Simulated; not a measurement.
# InPdAu3Mg3, PBE: a self-consistent calculation at fixed positions

Program: an electronic-structure code (development build), plane waves with its own PAW datasets. The cell is a stack of two films. It was generated, and needn't be a real material.

## Input

Lengths are in Å, energies in eV and positions fractional. Keys for the starting density, mixing and convergence are left out.

```yaml
crystal:
  lattice:
    - [3.201668, -0.017536, -0.004375]
    - [-0.017536, 3.244063, -0.027369]
    - [-0.018293, -0.114443, 13.80925]
  atoms:
    - { symbol: In, position: [0.396669, 0.565883, 0.067984] }
    - { symbol: Pd, position: [0.940924, 0.152037, 0.175639] }
    - { symbol: Au, position: [0.722694, 0.043692, 0.435842] }
    - { symbol: Au, position: [0.686726, 0.937723, 0.701923] }
    - { symbol: Au, position: [0.690054, 0.964772, 0.941968] }
    - { symbol: Mg, position: [0.177895, 0.547626, 0.301774] }
    - { symbol: Mg, position: [0.179602, 0.558823, 0.5597] }
    - { symbol: Mg, position: [0.14366, 0.582241, 0.792027] }
kpoints:
  mp_grid: { grid: [6, 6, 2], shift: [0.0, 0.0, 0.0] }
magnetization:
  spin_polarized: false
scf:
  occupations: { method: fermi_dirac }
  lower_state_search: "off"
hamiltonian:
  pseudopotentials: { kind: paw }
  xc: pbe
basis:
  ecutwfc: 420
```

## Result

- Free energy: -57791.6781 eV per cell, -7223.9598 eV per atom (its zero depends on the PAW datasets)
- Energy extrapolated to zero smearing: -57791.6276 eV per cell
- Valence electrons: 118
- k-points at the start of the run: 40
- Spin: not polarised

Electrons near each atom are the smooth valence density's integral over a sphere (radii in Å: In 1.40, Pd 1.40, Au 1.40, Mg 1.40). The spheres may overlap, only waves up to 11 Å⁻¹ are summed, and the values aren't ionic charges.

| Atom | Electrons |
|---|---|
| In 1 | 11.85 |
| Pd 2 | 17.47 |
| Au 3 | 17.84 |
| Au 4 | 18.02 |
| Au 5 | 17.97 |
| Mg 6 | 9.21 |
| Mg 7 | 9.00 |
| Mg 8 | 9.49 |

Long-wave Fourier components of the smooth valence density, as its integral over the cell times exp(-iG·r), in electrons:

| h k l | d, Å | Re | Im |
|---|---|---|---|
| 0 0 1 | 13.808 | 4.48 | -0.15 |
| 0 0 2 | 6.904 | -0.17 | -3.89 |
| 0 0 3 | 4.603 | -0.76 | -10.9 |
| 0 0 4 | 3.452 | 6.98 | 21.0 |
| 0 1 0 | 3.244 | 15.3 | 5.79 |
| 1 0 0 | 3.201 | 4.49 | 15.9 |
| 0 1 -1 | 3.170 | 17.2 | -4.80 |
| 0 1 1 | 3.146 | -16.4 | 5.58 |
| 1 0 -1 | 3.121 | 2.17 | 10.8 |
| 1 0 1 | 3.117 | -10.6 | -9.76 |
| 0 1 -2 | 2.955 | 8.29 | -5.78 |
| 0 1 2 | 2.917 | 1.23 | 7.36 |
| 1 0 -2 | 2.908 | -8.06 | 10.6 |
| 1 0 2 | 2.901 | -22.0 | 2.96 |

This state isn't known to be the ground state.
